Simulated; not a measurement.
# In4Ge6Cl2, r2SCAN: a self-consistent calculation at fixed positions

Program: an electronic-structure code (development build), plane waves with its own PAW datasets. The cell is a known structure type with other elements put in, at an estimated volume. It was generated, and needn't be a real material.

## Input

Lengths are in Å, energies in eV and positions fractional. Keys for the starting density, mixing and convergence are left out.

```yaml
crystal:
  lattice:
    - [4.070942, 4.589451, 0.0]
    - [4.070942, -4.589451, 0.0]
    - [1.446188, 0.0, -7.581177]
  atoms:
    - { symbol: In, position: [0.149, 0.851, 0.0] }
    - { symbol: In, position: [0.851, 0.149, 0.5] }
    - { symbol: In, position: [0.638, 0.35, 0.92] }
    - { symbol: In, position: [0.35, 0.638, 0.42] }
    - { symbol: Ge, position: [0.162, 0.07, 0.682] }
    - { symbol: Ge, position: [0.07, 0.162, 0.182] }
    - { symbol: Ge, position: [0.038, 0.446, 0.962] }
    - { symbol: Ge, position: [0.446, 0.038, 0.462] }
    - { symbol: Ge, position: [0.411, 0.321, 0.24] }
    - { symbol: Ge, position: [0.321, 0.411, 0.74] }
    - { symbol: Cl, position: [0.598, 0.908, 0.004] }
    - { symbol: Cl, position: [0.908, 0.598, 0.504] }
kpoints:
  mp_grid: { grid: [3, 3, 3], shift: [0.0, 0.0, 0.0] }
magnetization:
  spin_polarized: false
scf:
  occupations: { method: gaussian, width: 0.0253 }
  lower_state_search: "off"
hamiltonian:
  pseudopotentials: { kind: paw }
  xc: r2scan
basis:
  ecutwfc: 500
```

## Result

- Free energy: -50432.3181 eV per cell, -4202.6932 eV per atom (its zero depends on the PAW datasets)
- Energy extrapolated to zero smearing: -50432.3167 eV per cell
- Valence electrons: 150
- k-points at the start of the run: 10
- Spin: not polarised

Electrons near each atom are the smooth valence density's integral over a sphere (radii in Å: In 1.40, Ge 1.40, Cl 1.28). The spheres may overlap, only waves up to 11 Å⁻¹ are summed, and the values aren't ionic charges.

| Atom | Electrons |
|---|---|
| In 1 | 11.54 |
| In 2 | 11.54 |
| In 3 | 11.55 |
| In 4 | 11.55 |
| Ge 5 | 13.23 |
| Ge 6 | 13.23 |
| Ge 7 | 13.28 |
| Ge 8 | 13.28 |
| Ge 9 | 13.21 |
| Ge 10 | 13.21 |
| Cl 11 | 6.21 |
| Cl 12 | 6.21 |

Long-wave Fourier components of the smooth valence density, as its integral over the cell times exp(-iG·r), in electrons:

| h k l | d, Å | Re | Im |
|---|---|---|---|
| 0 1 0 | 6.030 | 1.84 | -35.0 |
| 1 0 0 | 6.030 | 1.84 | -35.0 |
| 0 1 1 | 5.082 | -15.4 | -7.54 |
| 1 0 1 | 5.082 | 15.4 | 7.54 |
| 1 -1 0 | 4.590 | 5.40 | 0.00 |
| 0 1 -1 | 4.425 | -13.0 | 4.71 |
| 1 0 -1 | 4.425 | 13.0 | -4.71 |
| 1 1 0 | 3.999 | 5.10 | -0.48 |
| 1 -1 1 | 3.926 | 5.10 | -8.35 |
| 1 -1 -1 | 3.926 | -5.10 | -8.35 |
| 0 0 2 | 3.791 | 20.0 | 5.48 |
| 0 1 2 | 3.435 | -0.45 | 4.53 |
| 1 0 2 | 3.435 | -0.45 | 4.53 |
| 1 1 2 | 3.051 | -12.5 | -4.47 |

This state isn't known to be the ground state.
